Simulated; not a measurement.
# Mn4Ba, PBE: a self-consistent calculation at fixed positions

Program: an electronic-structure code (development build), plane waves with its own PAW datasets. The cell is a known structure type with other elements put in, at an estimated volume. It was generated, and needn't be a real material.

## Input

Lengths are in Å, energies in eV and positions fractional. Keys for the starting density, mixing and convergence are left out.

```yaml
crystal:
  lattice:
    - [0.0, 4.30690763, 0.0]
    - [4.30690763, 0.0, 0.0]
    - [2.15345382, 2.15345382, -5.10500749]
  atoms:
    - { symbol: Mn, position: [0.75, 0.25, 0.5], spin: 4.5, spin_axis: [0.76409, -0.49957, -0.40816] }
    - { symbol: Mn, position: [0.25, 0.75, 0.5], spin: 4.5, spin_axis: [-0.36682, -0.2659, -0.89148] }
    - { symbol: Mn, position: [0.377, 0.377, 0.246], spin: 4.5, spin_axis: [-0.2633, 0.95976, -0.09767] }
    - { symbol: Mn, position: [0.623, 0.623, 0.754], spin: 4.5, spin_axis: [-0.79046, 0.60682, 0.08335] }
    - { symbol: Ba, position: [0.0, 0.0, 0.0] }
kpoints:
  mp_grid: { grid: [5, 5, 4], shift: [0.5, 0.5, 0.5] }
magnetization:
  noncollinear: true
  spin_orbit: false
scf:
  occupations: { method: fermi_dirac }
hamiltonian:
  pseudopotentials: { kind: paw }
  xc: pbe
basis:
  ecutwfc: 420
```

## Result

- Free energy: -21541.9842 eV per cell, -4308.3968 eV per atom (its zero depends on the PAW datasets)
- Energy extrapolated to zero smearing: -21541.8739 eV per cell
- Valence electrons: 70
- k-points at the start of the run: 100
- Spin: spinor wavefunctions
- Total spin moment of the cell: about (0.5, -0.9, -0.6) μB

Electrons near each atom are the smooth valence density's integral over a sphere (radii in Å: Mn 1.40, Ba 1.40). The spheres may overlap, only waves up to 11 Å⁻¹ are summed, and the values aren't ionic charges. The spin moments are the program's own, under a smooth weight round each atom that overlaps its neighbours', so an atom can show some of a neighbour's spin and they needn't add up to the total.

| Atom | Electrons | Spin moment (x, y, z), μB |
|---|---|---|
| Mn 1 | 14.37 | 1.12, -2.11, -1.45 |
| Mn 2 | 14.37 | 1.11, -2.11, -1.46 |
| Mn 3 | 14.51 | -0.92, 1.75, 1.20 |
| Mn 4 | 14.51 | -0.93, 1.74, 1.20 |
| Ba 5 | 7.49 | 0.01, -0.01, -0.01 |

Long-wave Fourier components of the smooth valence density, as its integral over the cell times exp(-iG·r), in electrons:

| h k l | d, Å | Re | Im |
|---|---|---|---|
| 0 0 1 | 5.105 | -18.7 | 0.00 |
| 0 1 1 | 3.968 | -12.0 | 0.00 |
| 1 0 1 | 3.968 | -12.0 | 0.00 |
| 0 1 0 | 3.968 | -12.0 | 0.00 |
| 1 0 0 | 3.968 | -12.0 | 0.00 |
| 1 1 1 | 3.045 | 3.61 | 0.00 |
| 1 -1 0 | 3.045 | 3.61 | 0.00 |
| 0 1 2 | 2.670 | 15.7 | 0.00 |
| 0 1 -1 | 2.670 | 15.7 | 0.00 |
| 1 0 2 | 2.670 | 15.7 | 0.00 |
| 1 0 -1 | 2.670 | 15.7 | 0.00 |
| 1 1 0 | 2.615 | 21.8 | 0.00 |
| 1 1 2 | 2.615 | 21.8 | 0.00 |
| 1 -1 1 | 2.615 | 21.8 | 0.00 |

This state isn't known to be the ground state.
